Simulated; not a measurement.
# PGa, r2SCAN: a self-consistent calculation at fixed positions

Program: an electronic-structure code (development build), plane waves with its own PAW datasets. The system is an isolated atom, molecule or cluster in a periodic box.

## Input

Lengths are in Å, energies in eV and positions fractional. Keys for the starting density, mixing and convergence are left out.

```yaml
crystal:
  lattice:
    - [11.290736, 0.0, 0.0]
    - [0.0, 11.540081, 0.0]
    - [0.0, 0.0, 11.412154]
  atoms:
    - { symbol: P, position: [0.553016396, 0.440425634, 0.433575883], spin: -0.13 }
    - { symbol: Ga, position: [0.446983604, 0.559574366, 0.566424117], spin: 0.23 }
kpoints:
  mp_grid: { grid: [1, 1, 1], shift: [0.0, 0.0, 0.0] }
magnetization:
  spin_polarized: true
scf:
  occupations: { method: fermi_dirac, width: 0.0149 }
  lower_state_search: "off"
hamiltonian:
  pseudopotentials: { kind: paw }
  xc: r2scan
basis:
  ecutwfc: 500
```

## Result

- Free energy: -4545.3426 eV per cell, -2272.6713 eV per atom (its zero depends on the PAW datasets)
- Valence electrons: 18
- Spin: collinear
- Total spin moment of the cell: about -2.0 μB

Electrons near each atom are the smooth valence density's integral over a sphere (radii in Å: P 1.39, Ga 1.40). The spheres may overlap, only waves up to 11 Å⁻¹ are summed, and the values aren't ionic charges. The spin moments are the program's own, from other spheres that don't overlap.

| Atom | Electrons | Spin moment, μB |
|---|---|---|
| P 1 | 4.02 | -0.79 |
| Ga 2 | 11.71 | -0.02 |

Long-wave Fourier components of the smooth valence density, as its integral over the cell times exp(-iG·r), in electrons:

| h k l | d, Å | Re | Im |
|---|---|---|---|
| 0 1 0 | 11.540 | -16.0 | 2.85 |
| 0 0 1 | 11.412 | -15.7 | 3.16 |
| 1 0 0 | 11.291 | -16.2 | -2.55 |
| 0 1 1 | 8.114 | 11.4 | -5.49 |
| 0 1 -1 | 8.114 | 16.5 | 0.34 |
| 1 1 0 | 8.070 | 16.5 | -0.32 |
| 1 -1 0 | 8.070 | 12.4 | 5.02 |
| 1 0 1 | 8.026 | 16.5 | -0.66 |
| 1 0 -1 | 8.026 | 11.9 | 5.27 |
| 1 1 1 | 6.589 | -14.2 | 3.43 |
| 1 1 -1 | 6.589 | -14.7 | -2.85 |
| 1 -1 1 | 6.589 | -15.2 | -2.22 |
| 1 -1 -1 | 6.589 | -6.55 | -6.88 |
| 0 2 0 | 5.770 | 11.1 | -5.24 |

This state isn't known to be the ground state.
